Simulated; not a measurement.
# Sr4Ag4As4, PBE: a self-consistent calculation at fixed positions

Program: an electronic-structure code (development build), plane waves with its own PAW datasets. The cell is a slab in vacuum. It was generated, and needn't be a real material.

## Input

Lengths are in Å, energies in eV and positions fractional. Keys for the starting density, mixing and convergence are left out.

```yaml
crystal:
  lattice:
    - [4.563181, 0.0, 0.0]
    - [-2.144486, -3.884428, 0.0]
    - [0.0, 0.0, 25.785247]
  atoms:
    - { symbol: Sr, position: [0.991826, 0.962838, 0.123152] }
    - { symbol: Sr, position: [0.043191, 0.951277, 0.446956] }
    - { symbol: Sr, position: [0.021036, 0.964591, 0.285535] }
    - { symbol: Sr, position: [0.056339, 0.922426, 0.607818] }
    - { symbol: Ag, position: [0.655743, 0.32632, 0.042326] }
    - { symbol: Ag, position: [0.699748, 0.277462, 0.366787] }
    - { symbol: Ag, position: [0.346521, 0.64079, 0.201553] }
    - { symbol: Ag, position: [0.368026, 0.591649, 0.526814] }
    - { symbol: As, position: [0.667716, 0.299316, 0.200292] }
    - { symbol: As, position: [0.70409, 0.270811, 0.526457] }
    - { symbol: As, position: [0.350637, 0.672772, 0.039521] }
    - { symbol: As, position: [0.365106, 0.613225, 0.36462] }
kpoints:
  mp_grid: { grid: [5, 5, 1], shift: [0.5, 0.5, 0.0] }
magnetization:
  spin_polarized: false
scf:
  occupations: { method: fermi_dirac }
  lower_state_search: "off"
hamiltonian:
  pseudopotentials: { kind: paw }
  xc: pbe
basis:
  ecutwfc: 420
```

## Result

- Free energy: -63970.4230 eV per cell, -5330.8686 eV per atom (its zero depends on the PAW datasets)
- Energy extrapolated to zero smearing: -63970.3241 eV per cell
- Valence electrons: 176
- k-points at the start of the run: 13
- Spin: not polarised

Electrons near each atom are the smooth valence density's integral over a sphere (radii in Å: Sr 1.40, Ag 1.40, As 1.40). The spheres may overlap, only waves up to 11 Å⁻¹ are summed, and the values aren't ionic charges.

| Atom | Electrons |
|---|---|
| Sr 1 | 8.03 |
| Sr 2 | 8.03 |
| Sr 3 | 8.01 |
| Sr 4 | 7.97 |
| Ag 5 | 18.08 |
| Ag 6 | 18.18 |
| Ag 7 | 18.18 |
| Ag 8 | 18.18 |
| As 9 | 14.13 |
| As 10 | 14.13 |
| As 11 | 13.96 |
| As 12 | 14.13 |

Long-wave Fourier components of the smooth valence density, as its integral over the cell times exp(-iG·r), in electrons:

| h k l | d, Å | Re | Im |
|---|---|---|---|
| 0 0 1 | 25.785 | -25.0 | -74.0 |
| 0 0 2 | 12.893 | 30.5 | -22.1 |
| 0 0 3 | 8.595 | -6.04 | -5.12 |
| 0 0 4 | 6.446 | 11.8 | -25.8 |
| 0 0 5 | 5.157 | 27.5 | 11.3 |
| 0 0 6 | 4.298 | 23.4 | -79.3 |
| 1 0 0 | 3.995 | -31.9 | 2.32 |
| 1 0 1 | 3.948 | -1.41 | 17.8 |
| 1 0 -1 | 3.948 | -7.48 | -14.3 |
| 0 1 0 | 3.884 | -27.9 | -5.70 |
| 1 -1 0 | 3.874 | -24.9 | 6.93 |
| 0 1 1 | 3.841 | -4.93 | 15.7 |
| 0 1 -1 | 3.841 | 2.99 | -10.8 |
| 1 -1 1 | 3.831 | 2.00 | 6.68 |

This state isn't known to be the ground state.
